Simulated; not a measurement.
# NOH3, a composed functional: a self-consistent calculation at fixed positions

Program: an electronic-structure code (development build), plane waves with its own PAW datasets. The system is an isolated atom, molecule or cluster in a periodic box.

## Input

Lengths are in Å, energies in eV and positions fractional. Keys for the starting density, mixing and convergence are left out.

```yaml
crystal:
  lattice:
    - [11.037025, 0.0, 0.0]
    - [0.0, 11.172949, 0.0]
    - [0.0, 0.0, 9.85119]
  atoms:
    - { symbol: "N", position: [0.49788789, 0.473595494, 0.470540833] }
    - { symbol: O, position: [0.436088738, 0.554454084, 0.541120849] }
    - { symbol: H, position: [0.593383537, 0.504046719, 0.455562854] }
    - { symbol: H, position: [0.520848939, 0.401669789, 0.544437146] }
    - { symbol: H, position: [0.406616463, 0.598330211, 0.475568753] }
kpoints:
  mp_grid: { grid: [1, 1, 1], shift: [0, 0, 0] }
magnetization:
  spin_polarized: false
scf:
  occupations: { method: fixed }
hamiltonian:
  pseudopotentials: { kind: paw }
  xc:
    exchange: pbe
    correlation: pbe
    exx: { coeff: 0.378, omega: 0.169 }
basis:
  ecutwfc: 420
```

## Result

- Free energy: -996.3977 eV per cell, -199.2795 eV per atom (its zero depends on the PAW datasets)
- Valence electrons: 14
- k-points at the start of the run: 1
- Spin: not polarised

Electrons near each atom are the smooth valence density's integral over a sphere (radii in Å: N 1.02, O 0.95, H 0.66). The spheres may overlap, only waves up to 11 Å⁻¹ are summed, and the values aren't ionic charges.

| Atom | Electrons |
|---|---|
| N 1 | 5.53 |
| O 2 | 6.20 |
| H 3 | 0.83 |
| H 4 | 0.83 |
| H 5 | 1.35 |

Long-wave Fourier components of the smooth valence density, as its integral over the cell times exp(-iG·r), in electrons:

| h k l | d, Å | Re | Im |
|---|---|---|---|
| 0 1 0 | 11.173 | -12.9 | 1.15 |
| 1 0 0 | 11.037 | -12.8 | -2.33 |
| 0 0 1 | 9.851 | -13.1 | 0.49 |
| 1 1 0 | 7.852 | 12.8 | 1.17 |
| 1 -1 0 | 7.852 | 10.8 | 3.00 |
| 0 1 1 | 7.389 | 11.5 | -1.47 |
| 0 1 -1 | 7.389 | 12.6 | -0.70 |
| 1 0 1 | 7.349 | 12.6 | 1.78 |
| 1 0 -1 | 7.349 | 11.3 | 2.58 |
| 1 1 1 | 6.140 | -12.1 | -0.57 |
| 1 1 -1 | 6.140 | -11.9 | -1.60 |
| 1 -1 1 | 6.140 | -11.2 | -2.71 |
| 1 -1 -1 | 6.140 | -8.97 | -2.91 |
| 0 2 0 | 5.587 | 9.98 | -1.99 |

This state isn't known to be the ground state.
